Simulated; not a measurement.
# Se4Cl4Hg6, PBEsol: a self-consistent calculation at fixed positions

Program: an electronic-structure code (development build), plane waves with its own PAW datasets. The cell is strained, with displaced atoms. It was generated, and needn't be a real material.

## Input

Lengths are in Å, energies in eV and positions fractional. Keys for the starting density, mixing and convergence are left out.

```yaml
crystal:
  lattice:
    - [-4.489866, 4.376689, 4.452307]
    - [4.442978, -4.476631, 4.505362]
    - [4.575795, 4.56256, -4.552249]
  atoms:
    - { symbol: Se, position: [0.585612, 0.542202, 0.57005] }
    - { symbol: Se, position: [0.535475, 0.034891, 0.965043] }
    - { symbol: Se, position: [0.992305, 0.508979, 0.025671] }
    - { symbol: Se, position: [0.997262, 0.894961, 0.47524] }
    - { symbol: Cl, position: [0.0005, 0.991767, 0.033667] }
    - { symbol: Cl, position: [0.523428, 0.010426, 0.463079] }
    - { symbol: Cl, position: [0.443421, 0.477007, 0.972838] }
    - { symbol: Cl, position: [0.009617, 0.484713, 0.516451] }
    - { symbol: Hg, position: [0.251515, 0.581383, 0.310407] }
    - { symbol: Hg, position: [0.707092, 0.909049, 0.145055] }
    - { symbol: Hg, position: [0.309415, 0.274585, 0.554568] }
    - { symbol: Hg, position: [0.185104, 0.727657, 0.93726] }
    - { symbol: Hg, position: [0.487354, 0.238621, 0.204855] }
    - { symbol: Hg, position: [0.975719, 0.203546, 0.773969] }
kpoints:
  mp_grid: { grid: [3, 3, 3], shift: [0.5, 0.0, 0.5] }
magnetization:
  spin_polarized: false
scf:
  occupations: { method: fermi_dirac, width: 0.0114 }
  lower_state_search: "off"
hamiltonian:
  pseudopotentials: { kind: paw }
  xc: pbesol
basis:
  ecutwfc: 420
```

## Result

- Free energy: -107950.4173 eV per cell, -7710.7441 eV per atom (its zero depends on the PAW datasets)
- Energy extrapolated to zero smearing: -107950.4173 eV per cell
- Valence electrons: 212
- k-points at the start of the run: 14
- Spin: not polarised

Electrons near each atom are the smooth valence density's integral over a sphere (radii in Å: Se 1.40, Cl 1.28, Hg 1.40). The spheres may overlap, only waves up to 11 Å⁻¹ are summed, and the values aren't ionic charges.

| Atom | Electrons |
|---|---|
| Se 1 | 14.97 |
| Se 2 | 15.35 |
| Se 3 | 15.55 |
| Se 4 | 14.74 |
| Cl 5 | 6.16 |
| Cl 6 | 6.14 |
| Cl 7 | 6.17 |
| Cl 8 | 6.13 |
| Hg 9 | 18.73 |
| Hg 10 | 18.64 |
| Hg 11 | 18.58 |
| Hg 12 | 18.59 |
| Hg 13 | 18.68 |
| Hg 14 | 18.50 |

Long-wave Fourier components of the smooth valence density, as its integral over the cell times exp(-iG·r), in electrons:

| h k l | d, Å | Re | Im |
|---|---|---|---|
| 0 0 1 | 6.408 | 12.4 | -13.5 |
| 0 1 -1 | 6.397 | 1.85 | 16.0 |
| 1 0 -1 | 6.387 | 3.22 | -13.7 |
| 0 1 0 | 6.322 | -2.08 | -7.58 |
| 1 -1 0 | 6.288 | -3.76 | 12.1 |
| 1 0 0 | 6.257 | -1.67 | -22.1 |
| 1 -1 -1 | 4.509 | -47.0 | 2.55 |
| 1 1 -1 | 4.478 | -56.3 | -2.24 |
| 1 -1 1 | 4.468 | -53.4 | 18.9 |
| 1 0 -2 | 3.722 | -21.2 | -27.7 |
| 0 1 -2 | 3.712 | 16.7 | 22.9 |
| 1 1 -2 | 3.711 | -14.4 | -19.7 |
| 0 1 1 | 3.669 | 26.3 | 9.32 |
| 0 2 -1 | 3.662 | -4.53 | 8.01 |

This state isn't known to be the ground state.
